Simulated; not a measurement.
# Cu2Ga2Se4, r2SCAN: a self-consistent calculation at fixed positions

Program: an electronic-structure code (development build), plane waves with its own PAW datasets. The cell is strained, with displaced atoms. It was generated, and needn't be a real material.

## Input

Lengths are in Å, energies in eV and positions fractional. Keys for the starting density, mixing and convergence are left out.

```yaml
crystal:
  lattice:
    - [-0.015544, 5.810773, 0.024878]
    - [5.702091, -0.015544, -0.021889]
    - [2.864749, 2.873206, -5.383493]
  atoms:
    - { symbol: Cu, position: [0.996194, 0.002613, 0.005408] }
    - { symbol: Cu, position: [0.752843, 0.242892, 0.496942] }
    - { symbol: Ga, position: [0.494459, 0.500495, 0.004683] }
    - { symbol: Ga, position: [0.24228, 0.749135, 0.501303] }
    - { symbol: Se, position: [0.377328, 0.374332, 0.74667] }
    - { symbol: Se, position: [0.625206, 0.124122, 0.25531] }
    - { symbol: Se, position: [0.876953, 0.878602, 0.742456] }
    - { symbol: Se, position: [0.119498, 0.62699, 0.250134] }
kpoints:
  mp_grid: { grid: [4, 4, 4], shift: [0.0, 0.0, 0.0] }
magnetization:
  spin_polarized: false
scf:
  occupations: { method: tetrahedron }
  lower_state_search: "off"
hamiltonian:
  pseudopotentials: { kind: paw }
  xc: r2scan
basis:
  ecutwfc: 500
```

## Result

- Free energy: -42760.0030 eV per cell, -5345.0004 eV per atom (its zero depends on the PAW datasets)
- Valence electrons: 128
- k-points at the start of the run: 36
- Spin: not polarised

Electrons near each atom are the smooth valence density's integral over a sphere (radii in Å: Cu 1.40, Ga 1.40, Se 1.40). The spheres may overlap, only waves up to 11 Å⁻¹ are summed, and the values aren't ionic charges.

| Atom | Electrons |
|---|---|
| Cu 1 | 18.50 |
| Cu 2 | 18.56 |
| Ga 3 | 11.98 |
| Ga 4 | 12.03 |
| Se 5 | 15.12 |
| Se 6 | 15.14 |
| Se 7 | 15.14 |
| Se 8 | 15.13 |

Long-wave Fourier components of the smooth valence density, as its integral over the cell times exp(-iG·r), in electrons:

| h k l | d, Å | Re | Im |
|---|---|---|---|
| 0 0 1 | 5.385 | -1.44 | -1.16 |
| 1 0 0 | 5.133 | 7.23 | 6.48 |
| 1 0 1 | 5.095 | 6.04 | -7.26 |
| 0 1 1 | 5.056 | 4.79 | 5.66 |
| 0 1 0 | 5.023 | 7.19 | -6.38 |
| 1 -1 0 | 4.081 | 0.04 | 1.00 |
| 1 1 1 | 4.059 | 0.02 | -2.02 |
| 1 -1 -1 | 3.271 | 49.0 | -44.9 |
| 1 1 0 | 3.242 | 49.1 | 47.0 |
| 1 1 2 | 3.240 | 49.4 | -45.5 |
| 1 -1 1 | 3.234 | 48.1 | 45.4 |
| 1 0 -1 | 3.066 | 4.38 | -5.57 |
| 0 1 2 | 3.049 | 7.55 | -6.14 |
| 1 0 2 | 3.042 | 5.30 | 4.06 |

This state isn't known to be the ground state.
